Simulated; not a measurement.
# CoN6C6H3, a composed functional: a self-consistent calculation at fixed positions

Program: an electronic-structure code (development build), plane waves with its own PAW datasets. The cell matches entry 4124086 of the Crystallography Open Database, at 1.040 times its volume per atom.

## Input

Lengths are in Å, energies in eV and positions fractional. Keys for the starting density, mixing and convergence are left out.

```yaml
crystal:
  lattice:
    - [6.498388, 0.0, 0.0]
    - [-3.249194, 5.62777, 0.0]
    - [0.0, 0.0, 5.795941]
  atoms:
    - { symbol: Co, position: [0.0, 0.0, 0.0] }
    - { symbol: "N", position: [0.37647, 0.0, 0.32137] }
    - { symbol: "N", position: [0.0, 0.37647, 0.32137] }
    - { symbol: "N", position: [0.62353, 0.62353, 0.32137] }
    - { symbol: "N", position: [0.0, 0.62353, 0.67863] }
    - { symbol: "N", position: [0.62353, 0.0, 0.67863] }
    - { symbol: "N", position: [0.37647, 0.37647, 0.67863] }
    - { symbol: C, position: [0.23758, 0.0, 0.19419] }
    - { symbol: C, position: [0.0, 0.23758, 0.19419] }
    - { symbol: C, position: [0.76242, 0.76242, 0.19419] }
    - { symbol: C, position: [0.0, 0.76242, 0.80581] }
    - { symbol: C, position: [0.76242, 0.0, 0.80581] }
    - { symbol: C, position: [0.23758, 0.23758, 0.80581] }
    - { symbol: H, position: [0.5, 0.0, 0.5] }
    - { symbol: H, position: [0.0, 0.5, 0.5] }
    - { symbol: H, position: [0.5, 0.5, 0.5] }
kpoints:
  mp_grid: { grid: [3, 3, 3], shift: [0.0, 0.0, 0.5] }
magnetization:
  spin_polarized: false
scf:
  occupations: { method: fermi_dirac }
  lower_state_search: "off"
hamiltonian:
  pseudopotentials: { kind: paw }
  xc: { exchange: { slater: 0.62, pbe: 0.38 }, correlation: lda }
basis:
  ecutwfc: 420
```

## Result

- Free energy: -8909.5390 eV per cell, -556.8462 eV per atom (its zero depends on the PAW datasets)
- Energy extrapolated to zero smearing: -8909.5390 eV per cell
- Valence electrons: 74
- k-points at the start of the run: 7
- Spin: not polarised

Electrons near each atom are the smooth valence density's integral over a sphere (radii in Å: Co 1.39, N 1.02, C 1.06, H 0.66). The spheres may overlap, only waves up to 11 Å⁻¹ are summed, and the values aren't ionic charges.

| Atom | Electrons |
|---|---|
| Co 1 | 18.19 |
| N 2 | 5.36 |
| N 3 | 5.36 |
| N 4 | 5.36 |
| N 5 | 5.36 |
| N 6 | 5.36 |
| N 7 | 5.36 |
| C 8 | 4.57 |
| C 9 | 4.57 |
| C 10 | 4.57 |
| C 11 | 4.57 |
| C 12 | 4.57 |
| C 13 | 4.57 |
| H 14 | 0.65 |
| H 15 | 0.65 |
| H 16 | 0.65 |

Long-wave Fourier components of the smooth valence density, as its integral over the cell times exp(-iG·r), in electrons:

| h k l | d, Å | Re | Im |
|---|---|---|---|
| 0 0 1 | 5.796 | 8.38 | 0.00 |
| 0 1 0 | 5.628 | 18.5 | 0.00 |
| 1 0 0 | 5.628 | 18.5 | 0.00 |
| 1 -1 0 | 5.628 | 18.5 | 0.00 |
| 0 1 1 | 4.038 | 18.6 | 0.00 |
| 0 1 -1 | 4.038 | 18.6 | 0.00 |
| 1 0 1 | 4.038 | 18.6 | 0.00 |
| 1 0 -1 | 4.038 | 18.6 | 0.00 |
| 1 -1 1 | 4.038 | 18.6 | 0.00 |
| 1 -1 -1 | 4.038 | 18.6 | 0.00 |
| 1 1 0 | 3.249 | -1.46 | 0.00 |
| 1 -2 0 | 3.249 | -1.46 | 0.00 |
| 2 -1 0 | 3.249 | -1.46 | 0.00 |
| 0 0 2 | 2.898 | -8.25 | 0.00 |

This state isn't known to be the ground state.
